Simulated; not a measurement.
# Cl2Zn, r2SCAN: a self-consistent calculation at fixed positions

Program: an electronic-structure code (development build), plane waves with its own PAW datasets. The cell is a known structure type with other elements put in, at an estimated volume. It was generated, and needn't be a real material.

## Input

Lengths are in Å, energies in eV and positions fractional. Keys for the starting density, mixing and convergence are left out.

```yaml
crystal:
  lattice:
    - [1.811713, 3.137978, 0.0]
    - [-1.811713, 3.137978, 0.0]
    - [0.0, -2.091982, 5.909693]
  atoms:
    - { symbol: Cl, position: [0.273, 0.273, 0.819] }
    - { symbol: Cl, position: [0.727, 0.727, 0.181] }
    - { symbol: Zn, position: [0.0, 0.0, 0.0] }
kpoints:
  mp_grid: { grid: [6, 6, 3], shift: [0.0, 0.0, 0.5] }
magnetization:
  spin_polarized: false
scf:
  occupations: { method: cold, width: 0.0374 }
  lower_state_search: "off"
hamiltonian:
  pseudopotentials: { kind: paw }
  xc: r2scan
basis:
  ecutwfc: 500
```

## Result

- Free energy: -5496.0786 eV per cell, -1832.0262 eV per atom (its zero depends on the PAW datasets)
- Energy extrapolated to zero smearing: -5496.0786 eV per cell
- Valence electrons: 26
- k-points at the start of the run: 34
- Spin: not polarised

Electrons near each atom are the smooth valence density's integral over a sphere (radii in Å: Cl 1.28, Zn 1.40). The spheres may overlap, only waves up to 11 Å⁻¹ are summed, and the values aren't ionic charges.

| Atom | Electrons |
|---|---|
| Cl 1 | 6.37 |
| Cl 2 | 6.37 |
| Zn 3 | 11.50 |

Long-wave Fourier components of the smooth valence density, as the integral over the cell of the density times exp(-iG·r), in electrons:

| h k l | d, Å | Re | Im |
|---|---|---|---|
| 0 0 1 | 5.910 | 15.5 | 0.00 |
| 0 1 0 | 3.090 | 7.44 | 0.00 |
| 1 0 0 | 3.090 | 7.44 | 0.00 |
| 1 1 -1 | 3.090 | 7.44 | 0.00 |
| 0 1 -1 | 2.958 | 1.68 | 0.00 |
| 1 0 -1 | 2.958 | 1.68 | 0.00 |
| 1 1 0 | 2.958 | 1.68 | 0.00 |
| 0 0 2 | 2.955 | 4.03 | 0.00 |
| 0 1 1 | 2.561 | 12.2 | 0.00 |
| 1 0 1 | 2.561 | 12.2 | 0.00 |
| 1 1 -2 | 2.561 | 12.2 | 0.00 |
| 0 1 -2 | 2.350 | 4.24 | 0.00 |
| 1 0 -2 | 2.350 | 4.24 | 0.00 |
| 1 1 1 | 2.350 | 4.24 | 0.00 |

This state isn't known to be the ground state.
